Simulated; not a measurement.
# Sm2Se4Cu2, PBE: a self-consistent calculation at fixed positions

Program: an electronic-structure code (development build), plane waves with its own PAW datasets. The cell is a known structure type with other elements put in, then strained and with its atoms displaced. It was generated, and needn't be a real material.

## Input

Lengths are in Å, energies in eV and positions fractional. Keys for the starting density, mixing and convergence are left out.

```yaml
crystal:
  lattice:
    - [0.019593, 4.170102, 0.046813]
    - [4.344702, 0.019593, -0.037413]
    - [2.276829, 1.976377, -10.20926]
  atoms:
    - { symbol: Sm, position: [0.121182, 0.120746, 0.777593] }
    - { symbol: Sm, position: [0.881741, 0.896447, 0.227655] }
    - { symbol: Se, position: [0.333972, 0.338932, 0.310408] }
    - { symbol: Se, position: [0.663945, 0.650848, 0.686626] }
    - { symbol: Cu, position: [0.73518, 0.2553, 0.492454] }
    - { symbol: Cu, position: [0.248655, 0.750229, 0.505722] }
    - { symbol: Se, position: [0.544196, 0.005929, 0.988267] }
    - { symbol: Se, position: [0.995533, 0.499828, 0.00056] }
kpoints:
  mp_grid: { grid: [5, 4, 2], shift: [0.0, 0.0, 0.0] }
magnetization:
  spin_polarized: false
scf:
  occupations: { method: fermi_dirac }
  lower_state_search: "off"
hamiltonian:
  pseudopotentials: { kind: paw }
  xc: pbe
basis:
  ecutwfc: 420
```

## Result

- Free energy: -51613.3668 eV per cell, -6451.6708 eV per atom (its zero depends on the PAW datasets)
- Energy extrapolated to zero smearing: -51612.5077 eV per cell
- Valence electrons: 134
- k-points at the start of the run: 22
- Spin: not polarised

Electrons near each atom are the smooth valence density's integral over a sphere (radii in Å: Sm 1.40, Se 1.40, Cu 1.40). The spheres may overlap, only waves up to 11 Å⁻¹ are summed, and the values aren't ionic charges.

| Atom | Electrons |
|---|---|
| Sm 1 | 13.69 |
| Sm 2 | 13.65 |
| Se 3 | 14.94 |
| Se 4 | 14.93 |
| Cu 5 | 18.13 |
| Cu 6 | 18.14 |
| Se 7 | 14.93 |
| Se 8 | 14.91 |

Long-wave Fourier components of the smooth valence density, as its integral over the cell times exp(-iG·r), in electrons:

| h k l | d, Å | Re | Im |
|---|---|---|---|
| 0 0 1 | 10.211 | -13.2 | 0.69 |
| 0 0 2 | 5.105 | 18.4 | 2.76 |
| 0 1 1 | 4.265 | 1.77 | -1.31 |
| 0 1 0 | 4.233 | 2.13 | -1.90 |
| 1 0 0 | 4.103 | 2.18 | 3.56 |
| 1 0 1 | 4.067 | 4.90 | 2.36 |
| 0 1 2 | 3.692 | 15.2 | 3.60 |
| 0 1 -1 | 3.632 | 14.9 | -0.51 |
| 1 0 -1 | 3.592 | 13.3 | 4.37 |
| 1 0 2 | 3.519 | 9.68 | 2.55 |
| 0 0 3 | 3.404 | 5.42 | 2.98 |
| 1 1 1 | 3.022 | -11.5 | 0.86 |
| 0 1 3 | 3.003 | -23.4 | 3.54 |
| 1 -1 0 | 2.994 | -11.4 | 0.57 |

This state isn't known to be the ground state.
